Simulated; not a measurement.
# Ru4Te8, a composed functional: a self-consistent calculation at fixed positions

Program: an electronic-structure code (development build), plane waves with its own PAW datasets. The cell is a known structure type with other elements put in, then strained and with its atoms displaced. It was generated, and needn't be a real material.

## Input

Lengths are in Å, energies in eV and positions fractional. Keys for the starting density, mixing and convergence are left out.

```yaml
crystal:
  lattice:
    - [0.076567, 5.51016, 5.347304]
    - [5.439319, 0.121859, 5.302012]
    - [5.482775, 5.508325, 0.078402]
  atoms:
    - { symbol: Ru, position: [0.110157, 0.089237, 0.094838] }
    - { symbol: Ru, position: [0.102249, 0.097398, 0.698634] }
    - { symbol: Ru, position: [0.707651, 0.085226, 0.105467] }
    - { symbol: Ru, position: [0.106845, 0.705433, 0.080425] }
    - { symbol: Te, position: [0.373503, 0.355715, 0.393398] }
    - { symbol: Te, position: [0.365765, 0.396315, 0.865511] }
    - { symbol: Te, position: [0.879346, 0.385438, 0.376533] }
    - { symbol: Te, position: [0.375997, 0.877785, 0.378591] }
    - { symbol: Te, position: [0.860764, 0.86757, 0.872966] }
    - { symbol: Te, position: [0.856749, 0.875457, 0.400703] }
    - { symbol: Te, position: [0.382959, 0.867995, 0.875676] }
    - { symbol: Te, position: [0.844209, 0.381909, 0.882735] }
kpoints:
  mp_grid: { grid: [3, 3, 3], shift: [0.5, 0.0, 0.5] }
magnetization:
  spin_polarized: false
scf:
  occupations: { method: fermi_dirac }
  lower_state_search: "off"
hamiltonian:
  pseudopotentials: { kind: paw }
  xc: { exchange: { b88: 0.16, pbe: 0.84 }, correlation: pbe }
basis:
  ecutwfc: 420
```

## Result

- Free energy: -79391.4734 eV per cell, -6615.9561 eV per atom (its zero depends on the PAW datasets)
- Energy extrapolated to zero smearing: -79391.2612 eV per cell
- Valence electrons: 192
- k-points at the start of the run: 14
- Spin: not polarised

Electrons near each atom are the smooth valence density's integral over a sphere (radii in Å: Ru 1.40, Te 1.40). The spheres may overlap, only waves up to 11 Å⁻¹ are summed, and the values aren't ionic charges.

| Atom | Electrons |
|---|---|
| Ru 1 | 15.22 |
| Ru 2 | 15.24 |
| Ru 3 | 15.38 |
| Ru 4 | 15.29 |
| Te 5 | 13.94 |
| Te 6 | 13.94 |
| Te 7 | 13.93 |
| Te 8 | 13.94 |
| Te 9 | 14.26 |
| Te 10 | 14.21 |
| Te 11 | 14.44 |
| Te 12 | 14.31 |

Long-wave Fourier components of the smooth valence density, as its integral over the cell times exp(-iG·r), in electrons:

| h k l | d, Å | Re | Im |
|---|---|---|---|
| 1 1 1 | 6.323 | 30.6 | 12.8 |
| 1 0 0 | 6.206 | 25.6 | -9.46 |
| 0 0 1 | 6.200 | 27.5 | -6.74 |
| 0 1 0 | 6.136 | 29.8 | -7.27 |
| 1 0 1 | 5.446 | 16.8 | -0.34 |
| 0 1 1 | 5.422 | 12.1 | 1.37 |
| 1 1 0 | 5.284 | 13.5 | -0.31 |
| 1 1 2 | 3.885 | 5.07 | 0.46 |
| 2 1 1 | 3.837 | 4.44 | 3.66 |
| 1 -1 0 | 3.801 | 5.35 | -0.01 |
| 1 2 1 | 3.795 | 5.13 | -6.90 |
| 1 0 -1 | 3.773 | 4.17 | 0.07 |
| 0 1 -1 | 3.750 | 5.61 | 6.31 |
| 2 1 2 | 3.317 | -7.92 | 15.7 |

This state isn't known to be the ground state.
